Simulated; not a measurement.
# PrB6, a composed functional +U: a self-consistent calculation at fixed positions

Program: an electronic-structure code (development build), plane waves with its own PAW datasets. The cell is strained, with displaced atoms. It was generated, and needn't be a real material.

## Input

Lengths are in Å, energies in eV and positions fractional. Keys for the starting density, mixing and convergence are left out.

```yaml
crystal:
  lattice:
    - [4.02972, -0.021951, -0.020675]
    - [-0.021951, 4.108519, -0.001855]
    - [-0.020675, -0.001855, 4.078314]
  atoms:
    - { symbol: Pr, position: [0.005382, 0.007661, 0.939109] }
    - { symbol: B, position: [0.533492, 0.483937, 0.210032] }
    - { symbol: B, position: [0.456171, 0.495123, 0.850005] }
    - { symbol: B, position: [0.268083, 0.516235, 0.523805] }
    - { symbol: B, position: [0.819155, 0.478871, 0.565095] }
    - { symbol: B, position: [0.504953, 0.1774, 0.478729] }
    - { symbol: B, position: [0.491671, 0.825878, 0.433287] }
kpoints:
  mp_grid: { grid: [5, 5, 5], shift: [0.5, 0.0, 0.5] }
magnetization:
  spin_polarized: false
scf:
  occupations: { method: fermi_dirac }
hamiltonian:
  pseudopotentials: { kind: paw }
  xc: { exchange: slater, correlation: pbe }
  hubbard:
    projectors: all-electron-ortho-atomic
    sites: [{ species: Pr, l: f, u_eff: 3.05 }]
basis:
  ecutwfc: 420
```

## Result

- Free energy: -7558.3660 eV per cell, -1079.7666 eV per atom (its zero depends on the PAW datasets)
- Energy extrapolated to zero smearing: -7558.3454 eV per cell
- Valence electrons: 31
- k-points at the start of the run: 63
- Spin: not polarised

Electrons near each atom are the smooth valence density's integral over a sphere (radii in Å: Pr 1.40, B 1.15). The spheres may overlap, only waves up to 11 Å⁻¹ are summed, and the values aren't ionic charges.

| Atom | Electrons |
|---|---|
| Pr 1 | 10.44 |
| B 2 | 3.86 |
| B 3 | 3.60 |
| B 4 | 3.94 |
| B 5 | 3.17 |
| B 6 | 3.76 |
| B 7 | 3.67 |

Eigenvalues of the Hubbard occupation matrices (for one spin):

- Pr 1 4f: 0.01 0.02 0.03 0.03 0.04 0.05 0.92

Long-wave Fourier components of the smooth valence density, as its integral over the cell times exp(-iG·r), in electrons:

| h k l | d, Å | Re | Im |
|---|---|---|---|
| 0 1 0 | 4.108 | 1.78 | -0.74 |
| 0 0 1 | 4.078 | 1.40 | 2.67 |
| 1 0 0 | 4.029 | 0.64 | -0.66 |
| 0 1 -1 | 2.896 | 4.66 | -1.31 |
| 0 1 1 | 2.893 | 5.38 | 0.96 |
| 1 -1 0 | 2.892 | 5.79 | 0.25 |
| 1 0 -1 | 2.881 | 5.56 | -3.18 |
| 1 1 0 | 2.861 | 6.49 | -0.03 |
| 1 0 1 | 2.852 | 6.14 | 3.13 |
| 1 -1 -1 | 2.367 | 5.61 | -1.35 |
| 1 -1 1 | 2.352 | 5.22 | 1.14 |
| 1 1 -1 | 2.351 | 5.03 | -1.65 |
| 1 1 1 | 2.334 | 4.47 | 0.91 |
| 0 2 0 | 2.054 | 4.25 | -0.06 |

This state isn't known to be the ground state.
